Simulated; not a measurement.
# Cu2CaB2, a composed functional: a self-consistent calculation at fixed positions

Program: an electronic-structure code (development build), plane waves with its own PAW datasets. The cell is a known structure type with other elements put in, at an estimated volume. It was generated, and needn't be a real material.

## Input

Lengths are in Å, energies in eV and positions fractional. Keys for the starting density, mixing and convergence are left out.

```yaml
crystal:
  lattice:
    - [1.752615, 3.035617, 0.0]
    - [-1.752615, 3.035617, 0.0]
    - [0.0, 0.0, 5.8032]
  atoms:
    - { symbol: Cu, position: [0.3333, 0.3334, 0.37649] }
    - { symbol: Cu, position: [0.6667, 0.6666, 0.62351] }
    - { symbol: Ca, position: [0.0, 0.0, 0.0] }
    - { symbol: B, position: [0.3333, 0.3334, 0.7463] }
    - { symbol: B, position: [0.6667, 0.6666, 0.2537] }
kpoints:
  mp_grid: { grid: [6, 6, 3], shift: [0.0, 0.0, 0.0] }
magnetization:
  spin_polarized: false
scf:
  occupations: { method: fermi_dirac, width: 0.0217 }
  lower_state_search: "off"
hamiltonian:
  pseudopotentials: { kind: paw }
  xc: { exchange: { rpw86: 0.6, pbe: 0.4 }, correlation: pbe }
basis:
  ecutwfc: 420
```

## Result

- Free energy: -15424.8464 eV per cell, -3084.9693 eV per atom (its zero depends on the PAW datasets)
- Energy extrapolated to zero smearing: -15424.8438 eV per cell
- Valence electrons: 54
- k-points at the start of the run: 34
- Spin: not polarised

Electrons near each atom are the smooth valence density's integral over a sphere (radii in Å: Cu 1.40, Ca 1.40, B 1.15). The spheres may overlap, only waves up to 11 Å⁻¹ are summed, and the values aren't ionic charges.

| Atom | Electrons |
|---|---|
| Cu 1 | 18.98 |
| Cu 2 | 18.98 |
| Ca 3 | 8.84 |
| B 4 | 2.73 |
| B 5 | 2.73 |

Long-wave Fourier components of the smooth valence density, as its integral over the cell times exp(-iG·r), in electrons:

| h k l | d, Å | Re | Im |
|---|---|---|---|
| 0 0 1 | 5.803 | -16.7 | 0.00 |
| 0 1 0 | 3.036 | -10.3 | 0.00 |
| 1 1 0 | 3.036 | -10.3 | 0.00 |
| 1 0 0 | 3.036 | -10.3 | 0.00 |
| 0 0 2 | 2.902 | 3.45 | 0.00 |
| 0 1 1 | 2.690 | 0.21 | 0.00 |
| 0 1 -1 | 2.690 | 29.7 | 0.00 |
| 1 1 1 | 2.690 | 29.7 | 0.00 |
| 1 1 -1 | 2.690 | 0.19 | 0.00 |
| 1 0 1 | 2.690 | 0.19 | 0.00 |
| 1 0 -1 | 2.690 | 29.7 | 0.00 |
| 0 1 2 | 2.098 | 24.5 | 0.00 |
| 0 1 -2 | 2.098 | -16.1 | 0.00 |
| 1 1 2 | 2.098 | -16.1 | 0.00 |

This state isn't known to be the ground state.
